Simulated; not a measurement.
# Mn4O8H4, PBE: a self-consistent calculation at fixed positions

Program: an electronic-structure code (development build), plane waves with its own PAW datasets. The cell matches entry 9009774 of the Crystallography Open Database, at 0.998 times its volume per atom.

## Input

Lengths are in Å, energies in eV and positions fractional. Keys for the starting density, mixing and convergence are left out.

```yaml
crystal:
  lattice:
    - [5.300433, 0.0, 0.0]
    - [0.0, 5.273451, 0.0]
    - [-2.187948, 0.0, 4.827781]
  atoms:
    - { symbol: Mn, position: [0.76316, 0.01033, 0.75464] }
    - { symbol: Mn, position: [0.23684, 0.51033, 0.74536] }
    - { symbol: Mn, position: [0.23684, 0.98967, 0.24536] }
    - { symbol: Mn, position: [0.76316, 0.48967, 0.25464] }
    - { symbol: O, position: [0.8752, 0.1256, 0.1206] }
    - { symbol: O, position: [0.1248, 0.6256, 0.3794] }
    - { symbol: O, position: [0.1248, 0.8744, 0.8794] }
    - { symbol: O, position: [0.8752, 0.3744, 0.6206] }
    - { symbol: O, position: [0.3749, 0.1238, 0.6279] }
    - { symbol: O, position: [0.6251, 0.6238, 0.8721] }
    - { symbol: O, position: [0.6251, 0.8762, 0.3721] }
    - { symbol: O, position: [0.3749, 0.3762, 0.1279] }
    - { symbol: H, position: [0.284, 0.027, 0.725] }
    - { symbol: H, position: [0.716, 0.527, 0.775] }
    - { symbol: H, position: [0.716, 0.973, 0.275] }
    - { symbol: H, position: [0.284, 0.473, 0.225] }
kpoints:
  mp_grid: { grid: [4, 4, 4], shift: [0.5, 0.0, 0.5] }
magnetization:
  spin_polarized: false
scf:
  occupations: { method: fermi_dirac }
  lower_state_search: "off"
hamiltonian:
  pseudopotentials: { kind: paw }
  xc: pbe
basis:
  ecutwfc: 420
```

## Result

- Free energy: -20195.6716 eV per cell, -1262.2295 eV per atom (its zero depends on the PAW datasets)
- Energy extrapolated to zero smearing: -20195.3395 eV per cell
- Valence electrons: 112
- k-points at the start of the run: 24
- Spin: not polarised

Electrons near each atom are the smooth valence density's integral over a sphere (radii in Å: Mn 1.40, O 0.95, H 0.66). The spheres may overlap, only waves up to 11 Å⁻¹ are summed, and the values aren't ionic charges.

| Atom | Electrons |
|---|---|
| Mn 1 | 15.16 |
| Mn 2 | 15.16 |
| Mn 3 | 15.16 |
| Mn 4 | 15.16 |
| O 5 | 5.67 |
| O 6 | 5.67 |
| O 7 | 5.67 |
| O 8 | 5.67 |
| O 9 | 5.86 |
| O 10 | 5.86 |
| O 11 | 5.86 |
| O 12 | 5.86 |
| H 13 | 1.04 |
| H 14 | 1.04 |
| H 15 | 1.04 |
| H 16 | 1.04 |

Long-wave Fourier components of the smooth valence density, as its integral over the cell times exp(-iG·r), in electrons:

| h k l | d, Å | Re | Im |
|---|---|---|---|
| 1 0 0 | 4.828 | 3.63 | 0.00 |
| 1 1 0 | 3.561 | 2.60 | 0.00 |
| 1 -1 0 | 3.561 | -2.60 | 0.00 |
| 0 1 1 | 3.561 | 1.27 | 0.00 |
| 0 1 -1 | 3.561 | 1.27 | 0.00 |
| 1 1 -1 | 3.403 | 41.9 | 0.00 |
| 1 -1 -1 | 3.403 | 41.9 | 0.00 |
| 1 0 -2 | 2.638 | 1.24 | 0.00 |
| 0 2 0 | 2.637 | 39.5 | 0.00 |
| 1 1 1 | 2.522 | -12.6 | 0.00 |
| 1 -1 1 | 2.522 | -12.6 | 0.00 |
| 2 0 0 | 2.414 | -36.5 | 0.00 |
| 0 0 2 | 2.414 | -36.8 | 0.00 |
| 2 1 -1 | 2.359 | 6.18 | 0.00 |

This state isn't known to be the ground state.
